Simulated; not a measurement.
# HgAg2I4, r2SCANh: a self-consistent calculation at fixed positions

Program: an electronic-structure code (development build), plane waves with its own PAW datasets. The cell is a known structure type with other elements put in, at an estimated volume. It was generated, and needn't be a real material.

## Input

Lengths are in Å, energies in eV and positions fractional. Keys for the starting density, mixing and convergence are left out.

```yaml
crystal:
  lattice:
    - [6.114212, 0.0, 0.0]
    - [0.0, 6.114212, 0.0]
    - [0.0, 0.0, 6.169522]
  atoms:
    - { symbol: Hg, position: [0.0, 0.0, 0.0] }
    - { symbol: Ag, position: [0.0, 0.5, 0.5] }
    - { symbol: Ag, position: [0.5, 0.0, 0.5] }
    - { symbol: I, position: [0.255, 0.255, 0.275] }
    - { symbol: I, position: [0.255, 0.745, 0.725] }
    - { symbol: I, position: [0.745, 0.745, 0.275] }
    - { symbol: I, position: [0.745, 0.255, 0.725] }
kpoints:
  mp_grid: { grid: [2, 2, 2], shift: [0, 0, 0] }
magnetization:
  spin_polarized: false
scf:
  occupations: { method: fermi_dirac }
hamiltonian:
  pseudopotentials: { kind: paw }
  xc: r2scanh
basis:
  ecutwfc: 500
```

## Result

The hybrid ran on the mesh above. Its free energy and density were then corrected to a 3×3×3 mesh, by adding the change that an r2SCAN run showed between the two meshes.

- Free energy: -59147.2236 eV per cell, -8449.6034 eV per atom (its zero depends on the PAW datasets)
- Valence electrons: 126
- k-points at the start of the run: 6
- Spin: not polarised

Electrons near each atom are the smooth valence density's integral over a sphere (radii in Å: Hg 1.40, Ag 1.40, I 1.40). The spheres may overlap, only waves up to 11 Å⁻¹ are summed, and the values aren't ionic charges.

| Atom | Electrons |
|---|---|
| Hg 1 | 18.57 |
| Ag 2 | 18.38 |
| Ag 3 | 18.38 |
| I 4 | 15.24 |
| I 5 | 15.24 |
| I 6 | 15.24 |
| I 7 | 15.24 |

Long-wave Fourier components of the smooth valence density, as the integral over the cell of the density times exp(-iG·r), in electrons:

| h k l | d, Å | Re | Im |
|---|---|---|---|
| 0 0 1 | 6.170 | -25.7 | 0.00 |
| 0 1 0 | 6.114 | 15.7 | 0.00 |
| 1 0 0 | 6.114 | 15.7 | 0.00 |
| 0 1 1 | 4.343 | 15.7 | 0.00 |
| 0 1 -1 | 4.343 | 15.7 | 0.00 |
| 1 0 1 | 4.343 | 15.7 | 0.00 |
| 1 0 -1 | 4.343 | 15.7 | 0.00 |
| 1 1 0 | 4.323 | -15.1 | 0.00 |
| 1 -1 0 | 4.323 | -15.1 | 0.00 |
| 1 1 1 | 3.541 | 42.2 | 45.3 |
| 1 1 -1 | 3.541 | 42.2 | -45.3 |
| 1 -1 1 | 3.541 | 42.2 | -45.3 |
| 1 -1 -1 | 3.541 | 42.2 | 45.3 |
| 0 0 2 | 3.085 | -0.76 | 0.00 |

This state isn't known to be the ground state.
